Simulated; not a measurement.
# BaGe2Ni2O8, PBE: a self-consistent calculation at fixed positions

Program: an electronic-structure code (development build), plane waves with its own PAW datasets. The cell is a known structure type with other elements put in, at an estimated volume. It was generated, and needn't be a real material.

## Input

Lengths are in Å, energies in eV and positions fractional. Keys for the starting density, mixing and convergence are left out.

```yaml
crystal:
  lattice:
    - [4.859638, 0.0, 0.0]
    - [-2.429819, 4.208574, 0.0]
    - [-2.429819, 1.402858, 7.734146]
  atoms:
    - { symbol: Ba, position: [0.0, 0.0, 0.0] }
    - { symbol: Ge, position: [0.427, 0.573, 0.281] }
    - { symbol: Ge, position: [0.573, 0.427, 0.719] }
    - { symbol: Ni, position: [0.167, 0.833, 0.501] }
    - { symbol: Ni, position: [0.833, 0.167, 0.499] }
    - { symbol: O, position: [0.355, 0.645, 0.065] }
    - { symbol: O, position: [0.645, 0.355, 0.935] }
    - { symbol: O, position: [0.441, 0.215, 0.339] }
    - { symbol: O, position: [0.785, 0.887, 0.339] }
    - { symbol: O, position: [0.113, 0.559, 0.339] }
    - { symbol: O, position: [0.559, 0.785, 0.661] }
    - { symbol: O, position: [0.215, 0.113, 0.661] }
    - { symbol: O, position: [0.887, 0.441, 0.661] }
kpoints:
  mp_grid: { grid: [4, 4, 3], shift: [0.0, 0.0, 0.0] }
magnetization:
  spin_polarized: false
scf:
  occupations: { method: fermi_dirac }
  lower_state_search: "off"
hamiltonian:
  pseudopotentials: { kind: paw }
  xc: pbe
basis:
  ecutwfc: 420
```

## Result

- Free energy: -30755.5772 eV per cell, -2365.8136 eV per atom (its zero depends on the PAW datasets)
- Energy extrapolated to zero smearing: -30755.4058 eV per cell
- Valence electrons: 122
- k-points at the start of the run: 26
- Spin: not polarised

Electrons near each atom are the smooth valence density's integral over a sphere (radii in Å: Ba 1.40, Ge 1.40, Ni 1.38, O 0.95). The spheres may overlap, only waves up to 11 Å⁻¹ are summed, and the values aren't ionic charges.

| Atom | Electrons |
|---|---|
| Ba 1 | 7.33 |
| Ge 2 | 15.99 |
| Ge 3 | 15.99 |
| Ni 4 | 17.86 |
| Ni 5 | 17.86 |
| O 6 | 5.73 |
| O 7 | 5.73 |
| O 8 | 5.77 |
| O 9 | 5.77 |
| O 10 | 5.77 |
| O 11 | 5.77 |
| O 12 | 5.77 |
| O 13 | 5.77 |

Long-wave Fourier components of the smooth valence density, as its integral over the cell times exp(-iG·r), in electrons:

| h k l | d, Å | Re | Im |
|---|---|---|---|
| 0 0 1 | 7.734 | -38.4 | 0.00 |
| 1 0 0 | 4.141 | -5.22 | 0.00 |
| 1 -1 -1 | 4.141 | -5.22 | 0.00 |
| 0 1 0 | 4.141 | -5.22 | 0.00 |
| 0 1 1 | 3.956 | 0.67 | 0.00 |
| 1 0 -1 | 3.956 | 0.67 | 0.00 |
| 1 -1 0 | 3.956 | 0.67 | 0.00 |
| 0 0 2 | 3.867 | 8.69 | 0.00 |
| 1 0 1 | 3.406 | -24.1 | 0.00 |
| 1 -1 -2 | 3.406 | -24.1 | 0.00 |
| 0 1 -1 | 3.406 | -24.1 | 0.00 |
| 0 1 2 | 3.118 | 31.3 | 0.00 |
| 1 0 -2 | 3.118 | 31.3 | 0.00 |
| 1 -1 1 | 3.118 | 31.3 | 0.00 |

This state isn't known to be the ground state.
